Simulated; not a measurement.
# Ba6N4Ge4, a composed functional: a self-consistent calculation at fixed positions

Program: an electronic-structure code (development build), plane waves with its own PAW datasets. The cell is strained, with displaced atoms. It was generated, and needn't be a real material.

## Input

Lengths are in Å, energies in eV and positions fractional. Keys for the starting density, mixing and convergence are left out.

```yaml
crystal:
  lattice:
    - [9.706679, -0.066463, -0.048237]
    - [-0.027959, 4.062841, 0.073247]
    - [-4.132638, 0.196125, 9.542514]
  atoms:
    - { symbol: Ba, position: [0.030609, 0.243691, 0.186367] }
    - { symbol: Ba, position: [0.975847, 0.786754, 0.826231] }
    - { symbol: "N", position: [0.085655, 0.21902, 0.661787] }
    - { symbol: "N", position: [0.927542, 0.769816, 0.306623] }
    - { symbol: "N", position: [0.180357, 0.212888, 0.986914] }
    - { symbol: "N", position: [0.827731, 0.803954, 0.003999] }
    - { symbol: Ge, position: [0.251982, 0.226542, 0.858765] }
    - { symbol: Ge, position: [0.757031, 0.743891, 0.156507] }
    - { symbol: Ge, position: [0.410908, 0.22512, 0.457326] }
    - { symbol: Ge, position: [0.579058, 0.755281, 0.550961] }
    - { symbol: Ba, position: [0.589865, 0.226757, 0.844185] }
    - { symbol: Ba, position: [0.404167, 0.790987, 0.146987] }
    - { symbol: Ba, position: [0.82172, 0.274633, 0.44466] }
    - { symbol: Ba, position: [0.200922, 0.79183, 0.56018] }
kpoints:
  mp_grid: { grid: [2, 5, 2], shift: [0.5, 0.5, 0.0] }
magnetization:
  spin_polarized: false
scf:
  occupations: { method: fermi_dirac }
  lower_state_search: "off"
hamiltonian:
  pseudopotentials: { kind: paw }
  xc:
    exchange: { pbe: { weight: 1.0, kappa: 0.508, mu: 0.2292 } }
    correlation: { pbe: { weight: 1.0, beta: 0.0658 } }
basis:
  ecutwfc: 420
```

## Result

- Free energy: -54402.6872 eV per cell, -3885.9062 eV per atom (its zero depends on the PAW datasets)
- Energy extrapolated to zero smearing: -54402.6126 eV per cell
- Valence electrons: 136
- k-points at the start of the run: 10
- Spin: not polarised

Electrons near each atom are the smooth valence density's integral over a sphere (radii in Å: Ba 1.40, N 1.02, Ge 1.40). The spheres may overlap, only waves up to 11 Å⁻¹ are summed, and the values aren't ionic charges.

| Atom | Electrons |
|---|---|
| Ba 1 | 7.43 |
| Ba 2 | 7.41 |
| N 3 | 4.69 |
| N 4 | 4.86 |
| N 5 | 4.87 |
| N 6 | 4.66 |
| Ge 7 | 13.60 |
| Ge 8 | 13.57 |
| Ge 9 | 12.90 |
| Ge 10 | 12.86 |
| Ba 11 | 7.37 |
| Ba 12 | 7.37 |
| Ba 13 | 7.40 |
| Ba 14 | 7.45 |

Long-wave Fourier components of the smooth valence density, as its integral over the cell times exp(-iG·r), in electrons:

| h k l | d, Å | Re | Im |
|---|---|---|---|
| 0 0 1 | 9.517 | -3.11 | 0.02 |
| 1 0 0 | 8.888 | -0.64 | -2.27 |
| 1 0 -1 | 8.392 | -1.58 | 2.87 |
| 1 0 1 | 5.488 | 32.3 | -2.11 |
| 1 0 -2 | 5.142 | -29.9 | -4.69 |
| 2 0 -1 | 4.841 | -38.6 | -0.01 |
| 0 0 2 | 4.759 | 13.9 | -0.83 |
| 2 0 0 | 4.444 | -4.89 | 2.76 |
| 2 0 -2 | 4.196 | 7.69 | 2.66 |
| 0 1 0 | 4.061 | 11.2 | -0.17 |
| 0 1 1 | 3.784 | 16.0 | 3.08 |
| 1 -1 -1 | 3.699 | 10.8 | -1.72 |
| 1 1 0 | 3.696 | -30.9 | -4.66 |
| 1 -1 0 | 3.691 | 31.1 | -4.52 |

This state isn't known to be the ground state.
